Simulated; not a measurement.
# ThH2, a composed functional: a self-consistent calculation at fixed positions

Program: an electronic-structure code (development build), plane waves with its own PAW datasets. The cell is strained, with displaced atoms. It was generated, and needn't be a real material.

## Input

Lengths are in Å, energies in eV and positions fractional. Keys for the starting density, mixing and convergence are left out.

```yaml
crystal:
  lattice:
    - [-1.896422, 1.947134, 2.445495]
    - [1.984817, -2.013967, 2.572022]
    - [1.979582, 2.097127, -2.499971]
  atoms:
    - { symbol: Th, position: [0.013091, 0.009482, 0.047807] }
    - { symbol: H, position: [0.723965, 0.294489, 0.509851] }
    - { symbol: H, position: [0.254535, 0.763269, 0.525739] }
kpoints:
  mp_grid: { grid: [4, 3, 4], shift: [0, 0, 0] }
magnetization:
  spin_polarized: false
scf:
  occupations: { method: fermi_dirac }
hamiltonian:
  pseudopotentials: { kind: paw }
  xc:
    exchange: hjs_pbesol
    correlation: pbesol
    exx: { coeff: 0.167, omega: 0.213 }
basis:
  ecutwfc: 420
```

## Result

The hybrid ran on the mesh above. Its free energy and density were then corrected to a 6×6×6 mesh, by adding the change that a PBEsol run showed between the two meshes.

- Free energy: -13120.8845 eV per cell, -4373.6282 eV per atom (its zero depends on the PAW datasets)
- Valence electrons: 14
- k-points at the start of the run: 26
- Spin: not polarised

Electrons near each atom are the smooth valence density's integral over a sphere (radii in Å: Th 1.40, H 0.66). The spheres may overlap, only waves up to 11 Å⁻¹ are summed, and the values aren't ionic charges.

| Atom | Electrons |
|---|---|
| Th 1 | 8.53 |
| H 2 | 0.70 |
| H 3 | 0.69 |

Long-wave Fourier components of the smooth valence density, as its integral over the cell times exp(-iG·r), in electrons:

| h k l | d, Å | Re | Im |
|---|---|---|---|
| 0 1 -1 | 3.190 | 4.29 | 0.99 |
| 0 1 0 | 3.164 | 3.96 | -0.22 |
| 1 0 0 | 3.104 | 3.79 | -0.34 |
| 1 0 -1 | 3.054 | 3.78 | 0.83 |
| 0 0 1 | 2.890 | 1.99 | -0.90 |
| 1 -1 0 | 2.770 | 1.92 | -0.41 |
| 1 1 -1 | 2.507 | 1.24 | 0.41 |
| 1 -1 1 | 2.020 | 1.94 | -0.20 |
| 1 -1 -1 | 1.980 | 1.81 | 0.60 |
| 0 2 -1 | 1.902 | 1.61 | -0.07 |
| 1 1 0 | 1.900 | 1.65 | -0.20 |
| 1 1 -2 | 1.887 | 1.52 | 0.42 |
| 2 0 -1 | 1.819 | 1.35 | 0.28 |
| 0 1 -2 | 1.725 | 0.13 | 0.15 |

This state isn't known to be the ground state.
